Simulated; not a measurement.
# Pd2Mn5NiN2, a composed functional: a self-consistent calculation at fixed positions

Program: an electronic-structure code (development build), plane waves with its own PAW datasets. The cell is a crystal's, with a point defect. It was generated, and needn't be a real material.

## Input

Lengths are in Å, energies in eV and positions fractional. Keys for the starting density, mixing and convergence are left out.

```yaml
crystal:
  lattice:
    - [7.779971, -0.21504, -0.220124]
    - [-0.10752, 3.858453, 0.099554]
    - [-0.110062, 0.099554, 3.994489]
  atoms:
    - { symbol: Pd, position: [0.003723, 0.018989, 0.002606] }
    - { symbol: Pd, position: [0.494455, 0.960011, 0.026942] }
    - { symbol: Mn, position: [0.996732, 0.559756, 0.468287] }
    - { symbol: Ni, position: [0.527236, 0.451943, 0.538797] }
    - { symbol: Mn, position: [0.245107, 0.059684, 0.518799] }
    - { symbol: Mn, position: [0.743924, 0.966661, 0.502272] }
    - { symbol: Mn, position: [0.244904, 0.496168, 0.964131] }
    - { symbol: Mn, position: [0.771022, 0.450041, 0.962568] }
    - { symbol: "N", position: [0.27441, 0.53672, 0.520296] }
    - { symbol: "N", position: [0.7582, 0.503559, 0.482987] }
kpoints:
  mp_grid: { grid: [3, 5, 5], shift: [0.0, 0.0, 0.5] }
magnetization:
  spin_polarized: false
scf:
  occupations: { method: gaussian, width: 0.0515 }
  lower_state_search: "off"
hamiltonian:
  pseudopotentials: { kind: paw }
  xc: { exchange: { rpw86: 0.63, b88: 0.37 }, correlation: lyp }
total_charge: 1
basis:
  ecutwfc: 420
```

## Result

- Free energy: -40246.4331 eV per cell, -4024.6433 eV per atom (its zero depends on the PAW datasets)
- Energy extrapolated to zero smearing: -40246.4212 eV per cell
- Valence electrons: 138
- k-points at the start of the run: 38
- Spin: not polarised

Electrons near each atom are the smooth valence density's integral over a sphere (radii in Å: Pd 1.40, Mn 1.40, Ni 1.38, N 1.02). The spheres may overlap, only waves up to 11 Å⁻¹ are summed, and the values aren't ionic charges.

| Atom | Electrons |
|---|---|
| Pd 1 | 17.34 |
| Pd 2 | 17.20 |
| Mn 3 | 14.88 |
| Ni 4 | 18.06 |
| Mn 5 | 14.94 |
| Mn 6 | 15.02 |
| Mn 7 | 14.91 |
| Mn 8 | 14.81 |
| N 9 | 5.07 |
| N 10 | 5.25 |

Long-wave Fourier components of the smooth valence density, as its integral over the cell times exp(-iG·r), in electrons:

| h k l | d, Å | Re | Im |
|---|---|---|---|
| 1 0 0 | 7.763 | -1.11 | 2.16 |
| 0 0 1 | 3.986 | -7.22 | 5.92 |
| 2 0 0 | 3.881 | -1.06 | -1.97 |
| 0 1 0 | 3.851 | -6.60 | -3.20 |
| 1 0 -1 | 3.626 | 3.91 | -0.27 |
| 1 -1 0 | 3.525 | 3.78 | -5.15 |
| 1 0 1 | 3.471 | 6.53 | -6.96 |
| 1 1 0 | 3.378 | 0.08 | 0.57 |
| 2 0 -1 | 2.859 | 6.30 | 13.2 |
| 0 1 1 | 2.839 | 14.4 | -7.44 |
| 2 -1 0 | 2.810 | 7.87 | -5.78 |
| 1 -1 -1 | 2.736 | -12.6 | 7.38 |
| 2 0 1 | 2.709 | 7.26 | -0.72 |
| 0 1 -1 | 2.705 | 7.50 | 5.44 |

This state isn't known to be the ground state.
